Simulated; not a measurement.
# Mn3Si, PBE: a self-consistent calculation at fixed positions

Program: an electronic-structure code (development build), plane waves with its own PAW datasets. The cell is strained, with displaced atoms. It was generated, and needn't be a real material.

## Input

Lengths are in Å, energies in eV and positions fractional. Keys for the starting density, mixing and convergence are left out.

```yaml
crystal:
  lattice:
    - [-0.035765, 2.905519, 2.926376]
    - [2.894027, 0.043582, 2.847029]
    - [2.932888, 2.865034, 0.004721]
  atoms:
    - { symbol: Mn, position: [0.503574, 0.48365, 0.504607] }
    - { symbol: Mn, position: [0.254575, 0.248957, 0.239643] }
    - { symbol: Mn, position: [0.763468, 0.749726, 0.741833] }
    - { symbol: Si, position: [0.010863, 0.000593, 0.980806] }
kpoints:
  mp_grid: { grid: [5, 6, 5], shift: [0.5, 0.0, 0.0] }
magnetization:
  spin_polarized: false
scf:
  occupations: { method: fermi_dirac }
  lower_state_search: "off"
hamiltonian:
  pseudopotentials: { kind: paw }
  xc: pbe
basis:
  ecutwfc: 420
```

## Result

- Free energy: -12332.8535 eV per cell, -3083.2134 eV per atom (its zero depends on the PAW datasets)
- Energy extrapolated to zero smearing: -12332.7414 eV per cell
- Valence electrons: 49
- k-points at the start of the run: 76
- Spin: not polarised

Electrons near each atom are the smooth valence density's integral over a sphere (radii in Å: Mn 1.40, Si 1.40). The spheres may overlap, only waves up to 11 Å⁻¹ are summed, and the values aren't ionic charges.

| Atom | Electrons |
|---|---|
| Mn 1 | 14.86 |
| Mn 2 | 14.92 |
| Mn 3 | 14.93 |
| Si 4 | 3.73 |

Long-wave Fourier components of the smooth valence density, as its integral over the cell times exp(-iG·r), in electrons:

| h k l | d, Å | Re | Im |
|---|---|---|---|
| 1 0 0 | 3.400 | -9.07 | 0.11 |
| 1 1 1 | 3.345 | -10.5 | -0.50 |
| 0 0 1 | 3.336 | -9.51 | 0.51 |
| 0 1 0 | 3.277 | -9.50 | -1.13 |
| 0 1 1 | 2.931 | -9.32 | -0.40 |
| 1 1 0 | 2.883 | -9.25 | 1.83 |
| 1 0 1 | 2.863 | -9.23 | -0.50 |
| 1 0 -1 | 2.082 | 23.2 | -1.75 |
| 2 1 1 | 2.062 | 23.0 | -0.56 |
| 1 1 2 | 2.049 | 22.9 | 1.15 |
| 1 -1 0 | 2.046 | 22.8 | -1.88 |
| 1 2 1 | 2.029 | 22.5 | 1.30 |
| 0 1 -1 | 2.002 | 22.2 | 0.17 |
| 1 -1 -1 | 1.777 | -6.83 | 0.67 |

This state isn't known to be the ground state.
